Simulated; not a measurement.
# TlHgN3O6, r2SCAN: a self-consistent calculation at fixed positions

Program: an electronic-structure code (development build), plane waves with its own PAW datasets. The cell matches entry 1010351 of the Crystallography Open Database, at 1.004 times its volume per atom.

## Input

Lengths are in Å, energies in eV and positions fractional. Keys for the starting density, mixing and convergence are left out.

```yaml
crystal:
  lattice:
    - [5.392552, 0.0, 0.0]
    - [0.0, 5.392552, 0.0]
    - [0.0, 0.0, 5.392552]
  atoms:
    - { symbol: Tl, position: [0.0, 0.0, 0.0] }
    - { symbol: Hg, position: [0.5, 0.5, 0.5] }
    - { symbol: "N", position: [0.0, 0.5, 0.5] }
    - { symbol: "N", position: [0.5, 0.0, 0.5] }
    - { symbol: "N", position: [0.5, 0.5, 0.0] }
    - { symbol: O, position: [0.0, 0.24, 0.5] }
    - { symbol: O, position: [0.0, 0.76, 0.5] }
    - { symbol: O, position: [0.5, 0.0, 0.24] }
    - { symbol: O, position: [0.5, 0.0, 0.76] }
    - { symbol: O, position: [0.24, 0.5, 0.0] }
    - { symbol: O, position: [0.76, 0.5, 0.0] }
kpoints:
  mp_grid: { grid: [4, 4, 4], shift: [0.5, 0.5, 0.5] }
magnetization:
  spin_polarized: false
scf:
  occupations: { method: methfessel_paxton, width: 0.0567 }
  lower_state_search: "off"
hamiltonian:
  pseudopotentials: { kind: paw }
  xc: r2scan
basis:
  ecutwfc: 500
```

## Result

- Free energy: -29825.0315 eV per cell, -2711.3665 eV per atom (its zero depends on the PAW datasets)
- Energy extrapolated to zero smearing: -29825.0307 eV per cell
- Valence electrons: 84
- k-points at the start of the run: 4
- Spin: not polarised

Electrons near each atom are the smooth valence density's integral over a sphere (radii in Å: Tl 1.40, Hg 1.40, N 1.02, O 0.95). The spheres may overlap, only waves up to 11 Å⁻¹ are summed, and the values aren't ionic charges.

| Atom | Electrons |
|---|---|
| Tl 1 | 11.09 |
| Hg 2 | 18.48 |
| N 3 | 5.06 |
| N 4 | 5.06 |
| N 5 | 5.06 |
| O 6 | 5.55 |
| O 7 | 5.55 |
| O 8 | 5.55 |
| O 9 | 5.55 |
| O 10 | 5.55 |
| O 11 | 5.55 |

Long-wave Fourier components of the smooth valence density, as its integral over the cell times exp(-iG·r), in electrons:

| h k l | d, Å | Re | Im |
|---|---|---|---|
| 0 0 1 | 5.393 | -10.3 | 0.00 |
| 0 1 0 | 5.393 | -10.3 | 0.00 |
| 1 0 0 | 5.393 | -10.3 | 0.00 |
| 0 1 1 | 3.813 | 9.87 | 0.00 |
| 0 1 -1 | 3.813 | 9.87 | 0.00 |
| 1 0 1 | 3.813 | 9.87 | 0.00 |
| 1 0 -1 | 3.813 | 9.87 | 0.00 |
| 1 1 0 | 3.813 | 9.87 | 0.00 |
| 1 -1 0 | 3.813 | 9.87 | 0.00 |
| 1 1 1 | 3.113 | 2.12 | 0.00 |
| 1 1 -1 | 3.113 | 2.12 | 0.00 |
| 1 -1 1 | 3.113 | 2.12 | 0.00 |
| 1 -1 -1 | 3.113 | 2.12 | 0.00 |
| 0 0 2 | 2.696 | 33.6 | 0.00 |

This state isn't known to be the ground state.
